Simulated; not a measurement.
# I2Lu, r2SCAN: a self-consistent calculation at fixed positions

Program: an electronic-structure code (development build), plane waves with its own PAW datasets. The cell is disordered. It was generated, and needn't be a real material.

## Input

Lengths are in Å, energies in eV and positions fractional. Keys for the starting density, mixing and convergence are left out.

```yaml
crystal:
  lattice:
    - [4.576164, -0.057445, 0.078936]
    - [-0.118075, 4.494508, 0.792486]
    - [-0.258773, 0.011588, 5.014788]
  atoms:
    - { symbol: I, position: [0.774785, 0.717027, 0.693665] }
    - { symbol: I, position: [0.371083, 0.176479, 0.793864] }
    - { symbol: Lu, position: [0.920938, 0.294796, 0.254383] }
kpoints:
  mp_grid: { grid: [4, 4, 4], shift: [0.5, 0.5, 0.5] }
magnetization:
  spin_polarized: false
scf:
  occupations: { method: fermi_dirac }
  lower_state_search: "off"
hamiltonian:
  pseudopotentials: { kind: paw }
  xc: r2scan
basis:
  ecutwfc: 500
```

## Result

- Free energy: -29799.7239 eV per cell, -9933.2413 eV per atom (its zero depends on the PAW datasets)
- Energy extrapolated to zero smearing: -29799.6966 eV per cell
- Valence electrons: 59
- k-points at the start of the run: 32
- Spin: not polarised

Electrons near each atom are the smooth valence density's integral over a sphere (radii in Å: I 1.40, Lu 1.40). The spheres may overlap, only waves up to 11 Å⁻¹ are summed, and the values aren't ionic charges.

| Atom | Electrons |
|---|---|
| I 1 | 15.21 |
| I 2 | 15.19 |
| Lu 3 | 22.60 |

Long-wave Fourier components of the smooth valence density, as its integral over the cell times exp(-iG·r), in electrons:

| h k l | d, Å | Re | Im |
|---|---|---|---|
| 0 0 1 | 4.940 | -1.61 | 5.11 |
| 1 0 0 | 4.572 | 11.0 | 13.2 |
| 0 1 0 | 4.491 | -2.52 | -18.4 |
| 0 1 1 | 3.659 | -16.4 | 1.59 |
| 1 0 -1 | 3.405 | -9.35 | 15.4 |
| 1 0 1 | 3.309 | 2.97 | -27.7 |
| 1 -1 0 | 3.253 | 1.29 | -1.31 |
| 1 1 0 | 3.158 | -16.9 | -14.7 |
| 0 1 -1 | 3.066 | 19.3 | -12.8 |
| 1 -1 -1 | 2.922 | -26.2 | -25.4 |
| 1 1 1 | 2.796 | -17.6 | -19.7 |
| 1 -1 1 | 2.549 | 20.0 | 19.7 |
| 1 1 -1 | 2.543 | 17.7 | 20.5 |
| 0 0 2 | 2.470 | -28.5 | -0.21 |

This state isn't known to be the ground state.
